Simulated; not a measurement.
# AgMg2Pr, PBE: a self-consistent calculation at fixed positions

Program: an electronic-structure code (development build), plane waves with its own PAW datasets. The cell is strained, with displaced atoms. It was generated, and needn't be a real material.

## Input

Lengths are in Å, energies in eV and positions fractional. Keys for the starting density, mixing and convergence are left out.

```yaml
crystal:
  lattice:
    - [0.04709, 3.715074, 3.561643]
    - [3.55456, -0.051946, 3.660679]
    - [3.423544, 3.683094, 0.07907]
  atoms:
    - { symbol: Ag, position: [0.970195, 0.010836, 0.979694] }
    - { symbol: Mg, position: [0.232509, 0.2361, 0.208604] }
    - { symbol: Mg, position: [0.729833, 0.783971, 0.741087] }
    - { symbol: Pr, position: [0.529543, 0.440295, 0.512623] }
kpoints:
  mp_grid: { grid: [5, 4, 5], shift: [0.0, 0.5, 0.5] }
magnetization:
  spin_polarized: false
scf:
  occupations: { method: fermi_dirac }
  lower_state_search: "off"
hamiltonian:
  pseudopotentials: { kind: paw }
  xc: pbe
basis:
  ecutwfc: 420
```

## Result

- Free energy: -18371.8071 eV per cell, -4592.9518 eV per atom (its zero depends on the PAW datasets)
- Energy extrapolated to zero smearing: -18371.5446 eV per cell
- Valence electrons: 52
- k-points at the start of the run: 50
- Spin: not polarised

Electrons near each atom are the smooth valence density's integral over a sphere (radii in Å: Ag 1.40, Mg 1.40, Pr 1.40). The spheres may overlap, only waves up to 11 Å⁻¹ are summed, and the values aren't ionic charges.

| Atom | Electrons |
|---|---|
| Ag 1 | 18.02 |
| Mg 2 | 9.04 |
| Mg 3 | 9.01 |
| Pr 4 | 10.53 |

Long-wave Fourier components of the smooth valence density, as its integral over the cell times exp(-iG·r), in electrons:

| h k l | d, Å | Re | Im |
|---|---|---|---|
| 0 1 0 | 4.248 | 10.2 | -4.25 |
| 1 1 1 | 4.168 | 2.93 | 2.02 |
| 1 0 0 | 4.088 | 6.96 | 4.29 |
| 0 0 1 | 4.039 | 8.75 | 2.82 |
| 1 0 1 | 3.724 | 5.85 | -1.69 |
| 1 1 0 | 3.568 | 5.70 | 2.17 |
| 0 1 1 | 3.462 | 5.69 | 1.40 |
| 0 1 -1 | 2.582 | 27.6 | -3.13 |
| 2 1 1 | 2.571 | 26.5 | 8.47 |
| 1 -1 0 | 2.565 | 27.1 | 2.83 |
| 1 2 1 | 2.550 | 26.5 | 5.78 |
| 1 1 2 | 2.507 | 25.6 | 8.49 |
| 1 0 -1 | 2.424 | 26.9 | -0.29 |
| 1 -1 1 | 2.250 | 5.54 | 5.38 |

This state isn't known to be the ground state.
